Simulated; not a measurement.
# LuNaSe2, PBE: a self-consistent calculation at fixed positions

Program: an electronic-structure code (development build), plane waves with its own PAW datasets. The cell is a known structure type with other elements put in, then strained and with its atoms displaced. It was generated, and needn't be a real material.

## Input

Lengths are in Å, energies in eV and positions fractional. Keys for the starting density, mixing and convergence are left out.

```yaml
crystal:
  lattice:
    - [3.689138, 0.023043, 0.055617]
    - [-1.824613, 3.400181, -0.09976]
    - [-1.735241, 0.972334, 6.98721]
  atoms:
    - { symbol: Lu, position: [0.483874, 0.489702, 0.499883] }
    - { symbol: Na, position: [0.054634, 0.000576, 0.990412] }
    - { symbol: Se, position: [0.195307, 0.733204, 0.699238] }
    - { symbol: Se, position: [0.750911, 0.209053, 0.309707] }
kpoints:
  mp_grid: { grid: [6, 5, 3], shift: [0.5, 0.0, 0.5] }
magnetization:
  spin_polarized: false
scf:
  occupations: { method: fermi_dirac }
  lower_state_search: "off"
hamiltonian:
  pseudopotentials: { kind: paw }
  xc: pbe
basis:
  ecutwfc: 420
```

## Result

- Free energy: -27162.1777 eV per cell, -6790.5444 eV per atom (its zero depends on the PAW datasets)
- Energy extrapolated to zero smearing: -27162.1777 eV per cell
- Valence electrons: 66
- k-points at the start of the run: 45
- Spin: not polarised

Electrons near each atom are the smooth valence density's integral over a sphere (radii in Å: Lu 1.40, Na 1.40, Se 1.40). The spheres may overlap, only waves up to 11 Å⁻¹ are summed, and the values aren't ionic charges.

| Atom | Electrons |
|---|---|
| Lu 1 | 23.30 |
| Na 2 | 8.24 |
| Se 3 | 15.38 |
| Se 4 | 15.38 |

Long-wave Fourier components of the smooth valence density, as its integral over the cell times exp(-iG·r), in electrons:

| h k l | d, Å | Re | Im |
|---|---|---|---|
| 0 0 1 | 7.032 | -24.8 | 0.77 |
| 0 0 2 | 3.516 | 7.15 | 1.93 |
| 0 1 0 | 3.389 | -9.62 | -0.89 |
| 1 0 0 | 3.226 | -7.43 | -3.45 |
| 0 1 1 | 3.204 | 2.83 | -1.82 |
| 1 -1 -1 | 3.167 | -9.26 | -3.25 |
| 1 -1 0 | 3.126 | 2.15 | -1.34 |
| 1 0 -1 | 3.111 | 2.00 | -5.25 |
| 0 1 -1 | 2.921 | 42.8 | 4.77 |
| 1 0 1 | 2.781 | 40.4 | 2.40 |
| 1 -1 -2 | 2.696 | 40.1 | -1.45 |
| 1 -1 1 | 2.623 | 1.41 | -2.78 |
| 0 1 2 | 2.597 | 1.91 | 1.13 |
| 1 0 -2 | 2.573 | -0.48 | -2.16 |

This state isn't known to be the ground state.
